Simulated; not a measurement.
# Sm2Si4Os4, PBE: a self-consistent calculation at fixed positions

Program: an electronic-structure code (development build), plane waves with its own PAW datasets. The cell is a known structure type with other elements put in, at an estimated volume. It was generated, and needn't be a real material.

## Input

Lengths are in Å, energies in eV and positions fractional. Keys for the starting density, mixing and convergence are left out.

```yaml
crystal:
  lattice:
    - [2.0522408, 6.15672337, -4.8170908]
    - [4.10448258, 0.0, 0.0]
    - [-2.0522408, 2.05224178, 4.8170908]
  atoms:
    - { symbol: Sm, position: [0.0, 0.0, 0.0] }
    - { symbol: Sm, position: [0.5, 0.0, 0.5] }
    - { symbol: Si, position: [0.31085, 0.3783, 0.06745] }
    - { symbol: Si, position: [0.81085, 0.3783, 0.56745] }
    - { symbol: Si, position: [0.18915, 0.6217, 0.43255] }
    - { symbol: Si, position: [0.68915, 0.6217, 0.93255] }
    - { symbol: Os, position: [0.125, 0.25, 0.625] }
    - { symbol: Os, position: [0.625, 0.25, 0.125] }
    - { symbol: Os, position: [0.375, 0.75, 0.875] }
    - { symbol: Os, position: [0.875, 0.75, 0.375] }
kpoints:
  mp_grid: { grid: [3, 5, 4], shift: [0.5, 0.0, 0.5] }
magnetization:
  spin_polarized: true
scf:
  occupations: { method: fermi_dirac }
hamiltonian:
  pseudopotentials: { kind: paw }
  xc: pbe
basis:
  ecutwfc: 420
```

## Result

- Free energy: -64576.1957 eV per cell, -6457.6196 eV per atom (its zero depends on the PAW datasets)
- Energy extrapolated to zero smearing: -64575.9105 eV per cell
- Valence electrons: 112
- k-points at the start of the run: 30
- Spin: collinear
- Total spin moment of the cell: about 11.2 μB

Electrons near each atom are the smooth valence density's integral over a sphere (radii in Å: Sm 1.40, Si 1.40, Os 1.40). The spheres may overlap, only waves up to 11 Å⁻¹ are summed, and the values aren't ionic charges. The spin moments are the program's own, from other spheres that don't overlap.

| Atom | Electrons | Spin moment, μB |
|---|---|---|
| Sm 1 | 13.83 | 5.43 |
| Sm 2 | 13.83 | 5.43 |
| Si 3 | 4.21 | 0.00 |
| Si 4 | 4.21 | 0.00 |
| Si 5 | 4.21 | 0.00 |
| Si 6 | 4.21 | 0.00 |
| Os 7 | 15.18 | -0.06 |
| Os 8 | 15.18 | -0.06 |
| Os 9 | 15.18 | -0.06 |
| Os 10 | 15.18 | -0.06 |

Long-wave Fourier components of the smooth valence density, as its integral over the cell times exp(-iG·r), in electrons:

| h k l | d, Å | Re | Im |
|---|---|---|---|
| 1 0 -1 | 4.817 | -26.2 | 0.00 |
| 1 0 1 | 3.776 | 15.9 | 0.00 |
| 0 1 0 | 3.776 | 15.9 | 0.00 |
| 1 1 -1 | 3.776 | 15.9 | 0.00 |
| 2 0 0 | 3.776 | 15.9 | 0.00 |
| 1 -1 1 | 2.902 | -14.3 | 0.00 |
| 2 1 0 | 2.902 | -14.3 | 0.00 |
| 0 0 2 | 2.529 | 16.1 | 0.00 |
| 1 -1 -1 | 2.529 | 16.1 | 0.00 |
| 2 1 -2 | 2.529 | 16.1 | 0.00 |
| 3 0 -1 | 2.529 | 16.1 | 0.00 |
| 1 1 1 | 2.486 | 43.1 | 0.00 |
| 0 1 -2 | 2.486 | 43.1 | 0.00 |
| 2 -1 0 | 2.486 | 43.1 | 0.00 |

This state isn't known to be the ground state. An open f shell has many self-consistent states, and a run often ends in a higher one.
